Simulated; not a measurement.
# B4P2Fe10, PBE: a self-consistent calculation at fixed positions

Program: an electronic-structure code (development build), plane waves with its own PAW datasets. The cell is strained, with displaced atoms. It was generated, and needn't be a real material.

## Input

Lengths are in Å, energies in eV and positions fractional. Keys for the starting density, mixing and convergence are left out.

```yaml
crystal:
  lattice:
    - [0.072337, 5.557829, 0.02575]
    - [5.358147, 0.072337, 0.11499]
    - [2.60688, 2.790817, -5.085655]
  atoms:
    - { symbol: B, position: [0.871874, 0.370609, 0.002734] }
    - { symbol: B, position: [0.378141, 0.133737, 0.99153] }
    - { symbol: B, position: [0.119762, 0.623758, 0.003279] }
    - { symbol: B, position: [0.62037, 0.879164, 0.004892] }
    - { symbol: P, position: [0.25125, 0.257485, 0.493834] }
    - { symbol: P, position: [0.745657, 0.749367, 0.50241] }
    - { symbol: Fe, position: [0.995672, 0.993829, 0.007405] }
    - { symbol: Fe, position: [0.500735, 0.510751, 0.99805] }
    - { symbol: Fe, position: [0.804899, 0.307699, 0.717662] }
    - { symbol: Fe, position: [0.325871, 0.477882, 0.711281] }
    - { symbol: Fe, position: [0.454933, 0.970611, 0.728263] }
    - { symbol: Fe, position: [0.968495, 0.808005, 0.725123] }
    - { symbol: Fe, position: [0.689978, 0.524278, 0.2827] }
    - { symbol: Fe, position: [0.190832, 0.691422, 0.282449] }
    - { symbol: Fe, position: [0.030639, 0.18864, 0.277465] }
    - { symbol: Fe, position: [0.529512, 0.021354, 0.281219] }
kpoints:
  mp_grid: { grid: [4, 4, 4], shift: [0.5, 0.5, 0.5] }
magnetization:
  spin_polarized: false
scf:
  occupations: { method: fermi_dirac, width: 0.0101 }
  lower_state_search: "off"
hamiltonian:
  pseudopotentials: { kind: paw }
  xc: pbe
basis:
  ecutwfc: 420
```

## Result

- Free energy: -46944.1524 eV per cell, -2934.0095 eV per atom (its zero depends on the PAW datasets)
- Energy extrapolated to zero smearing: -46944.1489 eV per cell
- Valence electrons: 182
- k-points at the start of the run: 32
- Spin: not polarised

Electrons near each atom are the smooth valence density's integral over a sphere (radii in Å: B 1.15, P 1.39, Fe 1.40). The spheres may overlap, only waves up to 11 Å⁻¹ are summed, and the values aren't ionic charges.

| Atom | Electrons |
|---|---|
| B 1 | 3.16 |
| B 2 | 3.23 |
| B 3 | 3.22 |
| B 4 | 3.24 |
| P 5 | 5.37 |
| P 6 | 5.43 |
| Fe 7 | 16.61 |
| Fe 8 | 16.60 |
| Fe 9 | 16.30 |
| Fe 10 | 16.35 |
| Fe 11 | 16.40 |
| Fe 12 | 16.25 |
| Fe 13 | 16.37 |
| Fe 14 | 16.33 |
| Fe 15 | 16.30 |
| Fe 16 | 16.38 |

Long-wave Fourier components of the smooth valence density, as its integral over the cell times exp(-iG·r), in electrons:

| h k l | d, Å | Re | Im |
|---|---|---|---|
| 0 0 1 | 5.152 | 9.16 | -0.54 |
| 1 0 0 | 4.908 | -1.69 | -0.03 |
| 1 0 1 | 4.873 | 0.82 | -1.35 |
| 0 1 0 | 4.835 | 0.02 | 2.27 |
| 0 1 1 | 4.670 | 1.54 | 0.73 |
| 1 1 1 | 3.907 | 2.45 | 1.24 |
| 1 -1 0 | 3.805 | 3.69 | -0.79 |
| 1 1 0 | 3.170 | 23.4 | -1.56 |
| 1 -1 1 | 3.097 | 22.6 | 0.34 |
| 1 1 2 | 3.059 | 19.3 | -1.05 |
| 1 -1 -1 | 3.026 | 18.0 | -0.02 |
| 0 1 -1 | 2.948 | 2.07 | 1.97 |
| 1 0 -1 | 2.933 | 0.38 | 2.53 |
| 1 0 2 | 2.911 | 0.33 | -0.96 |

This state isn't known to be the ground state.
